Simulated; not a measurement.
# F2NRbCa, PBEsol: a self-consistent calculation at fixed positions

Program: an electronic-structure code (development build), plane waves with its own PAW datasets. The cell is a crystal's, with a point defect. It was generated, and needn't be a real material.

## Input

Lengths are in Å, energies in eV and positions fractional. Keys for the starting density, mixing and convergence are left out.

```yaml
crystal:
  lattice:
    - [4.34023, 0.059352, -0.056104]
    - [0.059352, 4.415703, 0.024764]
    - [-0.056104, 0.024764, 4.411178]
  atoms:
    - { symbol: F, position: [0.968265, 0.512436, 0.472124] }
    - { symbol: "N", position: [0.54201, 0.049753, 0.526951] }
    - { symbol: F, position: [0.539536, 0.452532, 0.020542] }
    - { symbol: Rb, position: [0.937797, 0.025589, 0.06891] }
    - { symbol: Ca, position: [0.460433, 0.480803, 0.502089] }
kpoints:
  mp_grid: { grid: [4, 4, 4], shift: [0.5, 0.0, 0.0] }
magnetization:
  spin_polarized: false
scf:
  occupations: { method: fermi_dirac, width: 0.0198 }
  lower_state_search: "off"
hamiltonian:
  pseudopotentials: { kind: paw }
  xc: pbesol
basis:
  ecutwfc: 420
```

## Result

- Free energy: -6991.2741 eV per cell, -1398.2548 eV per atom (its zero depends on the PAW datasets)
- Energy extrapolated to zero smearing: -6991.2695 eV per cell
- Valence electrons: 38
- k-points at the start of the run: 32
- Spin: not polarised

Electrons near each atom are the smooth valence density's integral over a sphere (radii in Å: F 0.96, N 1.02, Rb 1.40, Ca 1.40). The spheres may overlap, only waves up to 11 Å⁻¹ are summed, and the values aren't ionic charges.

| Atom | Electrons |
|---|---|
| F 1 | 6.71 |
| N 2 | 4.46 |
| F 3 | 6.70 |
| Rb 4 | 7.50 |
| Ca 5 | 9.11 |

Long-wave Fourier components of the smooth valence density, as its integral over the cell times exp(-iG·r), in electrons:

| h k l | d, Å | Re | Im |
|---|---|---|---|
| 0 1 0 | 4.414 | -9.72 | -4.54 |
| 0 0 1 | 4.410 | -5.95 | -3.67 |
| 1 0 0 | 4.338 | -5.48 | 4.43 |
| 0 1 1 | 3.138 | 6.52 | -0.63 |
| 1 1 0 | 3.137 | 6.95 | 4.62 |
| 1 0 -1 | 3.133 | 0.87 | 4.98 |
| 0 1 -1 | 3.102 | 6.91 | -1.31 |
| 1 0 1 | 3.053 | 2.55 | -0.23 |
| 1 -1 0 | 3.053 | 5.35 | -1.66 |
| 1 1 -1 | 2.569 | 10.6 | -0.34 |
| 1 1 1 | 2.544 | 10.4 | -3.20 |
| 1 -1 -1 | 2.541 | 9.26 | 1.09 |
| 1 -1 1 | 2.480 | 9.28 | -1.45 |
| 0 2 0 | 2.207 | 16.2 | 0.58 |

This state isn't known to be the ground state.
